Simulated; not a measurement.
# Pt4Na2, PBE: a self-consistent calculation at fixed positions

Program: an electronic-structure code (development build), plane waves with its own PAW datasets. The cell is disordered. It was generated, and needn't be a real material.

## Input

Lengths are in Å, energies in eV and positions fractional. Keys for the starting density, mixing and convergence are left out.

```yaml
crystal:
  lattice:
    - [4.782617, -0.480033, 0.028041]
    - [0.099624, 4.88327, -0.251969]
    - [-0.122503, -0.819775, 4.769384]
  atoms:
    - { symbol: Pt, position: [0.461289, 0.602653, 0.200274] }
    - { symbol: Pt, position: [0.936868, 0.844311, 0.317997] }
    - { symbol: Pt, position: [0.37195, 0.097526, 0.188651] }
    - { symbol: Pt, position: [0.764433, 0.941197, 0.855617] }
    - { symbol: Na, position: [0.719905, 0.378063, 0.607801] }
    - { symbol: Na, position: [0.243183, 0.697533, 0.721042] }
kpoints:
  mp_grid: { grid: [4, 4, 4], shift: [0.5, 0.0, 0.5] }
magnetization:
  spin_polarized: false
scf:
  occupations: { method: fermi_dirac, width: 0.0596 }
  lower_state_search: "off"
hamiltonian:
  pseudopotentials: { kind: paw }
  xc: pbe
basis:
  ecutwfc: 420
```

## Result

- Free energy: -53062.9631 eV per cell, -8843.8272 eV per atom (its zero depends on the PAW datasets)
- Energy extrapolated to zero smearing: -53062.9336 eV per cell
- Valence electrons: 90
- k-points at the start of the run: 32
- Spin: not polarised

Electrons near each atom are the smooth valence density's integral over a sphere (radii in Å: Pt 1.40, Na 1.40). The spheres may overlap, only waves up to 11 Å⁻¹ are summed, and the values aren't ionic charges.

| Atom | Electrons |
|---|---|
| Pt 1 | 17.18 |
| Pt 2 | 17.12 |
| Pt 3 | 17.21 |
| Pt 4 | 17.06 |
| Na 5 | 8.57 |
| Na 6 | 8.72 |

Long-wave Fourier components of the smooth valence density, as its integral over the cell times exp(-iG·r), in electrons:

| h k l | d, Å | Re | Im |
|---|---|---|---|
| 1 0 0 | 4.790 | -10.7 | 6.05 |
| 0 1 0 | 4.754 | 13.9 | 19.7 |
| 0 0 1 | 4.721 | 5.42 | -16.5 |
| 0 1 -1 | 3.796 | 6.82 | 3.17 |
| 1 -1 0 | 3.523 | 11.1 | -2.27 |
| 1 0 -1 | 3.398 | 3.84 | -11.8 |
| 1 0 1 | 3.328 | -22.7 | 6.12 |
| 1 1 0 | 3.244 | 10.4 | 14.2 |
| 1 -1 1 | 3.049 | -8.81 | -6.88 |
| 0 1 1 | 3.031 | 10.7 | -1.73 |
| 1 1 -1 | 2.906 | -4.53 | -3.16 |
| 1 -1 -1 | 2.641 | 15.9 | 26.1 |
| 1 1 1 | 2.489 | -11.5 | 7.71 |
| 2 0 0 | 2.395 | -6.70 | 17.2 |

This state isn't known to be the ground state.
